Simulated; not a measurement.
# Gd2Pt4Si4, PBE: a self-consistent calculation at fixed positions

Program: an electronic-structure code (development build), plane waves with its own PAW datasets. The cell is a known structure type with other elements put in, at an estimated volume. It was generated, and needn't be a real material.

## Input

Lengths are in Å, energies in eV and positions fractional. Keys for the starting density, mixing and convergence are left out.

```yaml
crystal:
  lattice:
    - [4.28368358, 0.0, 0.0]
    - [0.0, 4.28368358, 0.0]
    - [0.0, 0.0, 9.89027622]
  atoms:
    - { symbol: Gd, position: [0.0, 0.5, 0.2515], spin: 7.0 }
    - { symbol: Gd, position: [0.5, 0.0, 0.7485], spin: -7.0 }
    - { symbol: Pt, position: [0.0, 0.0, 0.0] }
    - { symbol: Pt, position: [0.5, 0.5, 0.0] }
    - { symbol: Pt, position: [0.0, 0.5, 0.6221] }
    - { symbol: Pt, position: [0.5, 0.0, 0.3779] }
    - { symbol: Si, position: [0.0, 0.5, 0.8665] }
    - { symbol: Si, position: [0.5, 0.0, 0.1335] }
    - { symbol: Si, position: [0.0, 0.0, 0.5] }
    - { symbol: Si, position: [0.5, 0.5, 0.5] }
kpoints:
  mp_grid: { grid: [4, 4, 2], shift: [0.0, 0.0, 0.5] }
magnetization:
  spin_polarized: true
scf:
  occupations: { method: fermi_dirac }
hamiltonian:
  pseudopotentials: { kind: paw }
  xc: pbe
basis:
  ecutwfc: 420
```

## Result

- Free energy: -71310.6592 eV per cell, -7131.0659 eV per atom (its zero depends on the PAW datasets)
- Energy extrapolated to zero smearing: -71310.5670 eV per cell
- Valence electrons: 124
- k-points at the start of the run: 6
- Spin: collinear
- Total spin moment of the cell: about 0.0 μB

Electrons near each atom are the smooth valence density's integral over a sphere (radii in Å: Gd 1.40, Pt 1.40, Si 1.40). The spheres may overlap, only waves up to 11 Å⁻¹ are summed, and the values aren't ionic charges. The spin moments are the program's own, from other spheres that don't overlap.

| Atom | Electrons | Spin moment, μB |
|---|---|---|
| Gd 1 | 15.65 | 6.96 |
| Gd 2 | 15.65 | -6.96 |
| Pt 3 | 17.10 | 0.00 |
| Pt 4 | 17.10 | 0.00 |
| Pt 5 | 17.30 | 0.00 |
| Pt 6 | 17.30 | 0.00 |
| Si 7 | 3.67 | 0.01 |
| Si 8 | 3.67 | -0.01 |
| Si 9 | 3.65 | 0.00 |
| Si 10 | 3.65 | 0.00 |

Long-wave Fourier components of the smooth valence density, as its integral over the cell times exp(-iG·r), in electrons:

| h k l | d, Å | Re | Im |
|---|---|---|---|
| 0 0 1 | 9.890 | 6.90 | 0.00 |
| 0 0 2 | 4.945 | 6.60 | 0.00 |
| 0 1 1 | 3.931 | 0.00 | 3.99 |
| 0 1 -1 | 3.931 | 0.00 | -3.99 |
| 1 0 1 | 3.931 | 0.00 | -3.99 |
| 1 0 -1 | 3.931 | 0.00 | 3.99 |
| 0 0 3 | 3.297 | 35.0 | 0.00 |
| 0 1 2 | 3.238 | 0.00 | 20.2 |
| 0 1 -2 | 3.238 | 0.00 | -20.2 |
| 1 0 2 | 3.238 | 0.00 | -20.2 |
| 1 0 -2 | 3.238 | 0.00 | 20.2 |
| 1 1 0 | 3.029 | -20.7 | 0.00 |
| 1 -1 0 | 3.029 | -20.7 | 0.00 |
| 1 1 1 | 2.896 | 33.1 | 0.00 |

This state isn't known to be the ground state.
